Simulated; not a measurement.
# YbCd2Br4, r2SCAN: a self-consistent calculation at fixed positions

Program: an electronic-structure code (development build), plane waves with its own PAW datasets. The cell is a known structure type with other elements put in, then strained and with its atoms displaced. It was generated, and needn't be a real material.

## Input

Lengths are in Å, energies in eV and positions fractional. Keys for the starting density, mixing and convergence are left out.

```yaml
crystal:
  lattice:
    - [4.76087, -0.002754, -0.001468]
    - [-2.38282, 4.12127, 0.002682]
    - [-2.384778, 1.380107, 11.510584]
  atoms:
    - { symbol: Yb, position: [0.065514, 0.003015, 0.003805] }
    - { symbol: Cd, position: [0.216658, 0.738537, 0.627508] }
    - { symbol: Cd, position: [0.766764, 0.138672, 0.347426] }
    - { symbol: Br, position: [0.305907, 0.744604, 0.874502] }
    - { symbol: Br, position: [0.689168, 0.279626, 0.110235] }
    - { symbol: Br, position: [0.12534, 0.855006, 0.393764] }
    - { symbol: Br, position: [0.841577, 0.127888, 0.613644] }
kpoints:
  mp_grid: { grid: [5, 5, 2], shift: [0.0, 0.0, 0.0] }
magnetization:
  spin_polarized: false
scf:
  occupations: { method: methfessel_paxton, width: 0.0945 }
  lower_state_search: standard
hamiltonian:
  pseudopotentials: { kind: paw }
  xc: r2scan
basis:
  ecutwfc: 500
```

## Result

- Free energy: -41519.4601 eV per cell, -5931.3514 eV per atom (its zero depends on the PAW datasets)
- Energy extrapolated to zero smearing: -41519.4602 eV per cell
- Valence electrons: 92
- k-points at the start of the run: 26
- Spin: not polarised

Electrons near each atom are the smooth valence density's integral over a sphere (radii in Å: Yb 1.40, Cd 1.40, Br 1.40). The spheres may overlap, only waves up to 11 Å⁻¹ are summed, and the values aren't ionic charges.

| Atom | Electrons |
|---|---|
| Yb 1 | 22.02 |
| Cd 2 | 18.72 |
| Cd 3 | 18.72 |
| Br 4 | 6.13 |
| Br 5 | 6.18 |
| Br 6 | 6.17 |
| Br 7 | 6.17 |

Long-wave Fourier components of the smooth valence density, as its integral over the cell times exp(-iG·r), in electrons:

| h k l | d, Å | Re | Im |
|---|---|---|---|
| 0 0 1 | 11.509 | -1.97 | -1.79 |
| 0 0 2 | 5.755 | 17.5 | -1.93 |
| 1 -1 -1 | 4.096 | 27.7 | -9.34 |
| 1 0 0 | 4.091 | 24.6 | -6.80 |
| 0 1 0 | 4.090 | 32.8 | 3.65 |
| 1 -1 0 | 4.011 | -18.1 | 1.15 |
| 0 1 1 | 4.008 | -13.9 | -13.7 |
| 1 0 -1 | 4.008 | -17.2 | -6.24 |
| 0 0 3 | 3.836 | 44.1 | 3.98 |
| 1 -1 -2 | 3.723 | 28.8 | -15.8 |
| 1 0 1 | 3.718 | 31.7 | -5.59 |
| 0 1 -1 | 3.717 | 30.7 | 3.88 |
| 0 1 2 | 3.539 | 28.0 | 12.1 |
| 1 -1 1 | 3.539 | 31.9 | -15.3 |

This state isn't known to be the ground state.
